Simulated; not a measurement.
# CHI, a composed functional: a self-consistent calculation at fixed positions

Program: an electronic-structure code (development build), plane waves with its own PAW datasets. The system is an isolated atom, molecule or cluster in a periodic box.

## Input

Lengths are in Å, energies in eV and positions fractional. Keys for the starting density, mixing and convergence are left out.

```yaml
crystal:
  lattice:
    - [11.477607, 0.0, 0.0]
    - [0.0, 12.408845, 0.0]
    - [0.0, 0.0, 10.591424]
  atoms:
    - { symbol: C, position: [0.428864011, 0.51638853, 0.505078292], spin: 2.0 }
    - { symbol: H, position: [0.460358356, 0.592590546, 0.473697584] }
    - { symbol: I, position: [0.571135989, 0.407409454, 0.526302416] }
kpoints:
  mp_grid: { grid: [1, 1, 1], shift: [0.0, 0.0, 0.0] }
magnetization:
  spin_polarized: true
scf:
  occupations: { method: fermi_dirac }
hamiltonian:
  pseudopotentials: { kind: paw }
  xc:
    exchange: { pbe: { weight: 1.0, kappa: 0.989, mu: 0.1925 } }
    correlation: lyp
basis:
  ecutwfc: 420
```

## Result

- Free energy: -7748.4155 eV per cell, -2582.8052 eV per atom (its zero depends on the PAW datasets)
- Energy extrapolated to zero smearing: -7748.4136 eV per cell
- Valence electrons: 22
- k-points at the start of the run: 1
- Spin: collinear, with every site's spin moment under 0.01 μB

Electrons near each atom are the smooth valence density's integral over a sphere (radii in Å: C 1.06, H 0.66, I 1.40). The spheres may overlap, only waves up to 11 Å⁻¹ are summed, and the values aren't ionic charges.

| Atom | Electrons |
|---|---|
| C 1 | 3.57 |
| H 2 | 0.91 |
| I 3 | 15.05 |

Long-wave Fourier components of the smooth valence density, as its integral over the cell times exp(-iG·r), in electrons:

| h k l | d, Å | Re | Im |
|---|---|---|---|
| 0 1 0 | 12.409 | -18.4 | -8.10 |
| 1 0 0 | 11.478 | -19.0 | 5.02 |
| 0 0 1 | 10.591 | -20.7 | 2.65 |
| 1 1 0 | 8.426 | 19.8 | 3.18 |
| 1 -1 0 | 8.426 | 11.9 | -10.8 |
| 0 1 1 | 8.056 | 18.8 | 5.43 |
| 0 1 -1 | 8.056 | 15.8 | 9.74 |
| 1 0 1 | 7.784 | 16.9 | -6.98 |
| 1 0 -1 | 7.784 | 18.9 | -2.42 |
| 1 1 1 | 6.594 | -19.1 | -0.59 |
| 1 1 -1 | 6.594 | -18.2 | -5.40 |
| 1 -1 1 | 6.594 | -9.13 | 11.4 |
| 1 -1 -1 | 6.594 | -13.4 | 8.81 |
| 0 2 0 | 6.204 | 9.70 | 12.0 |

This state isn't known to be the ground state.
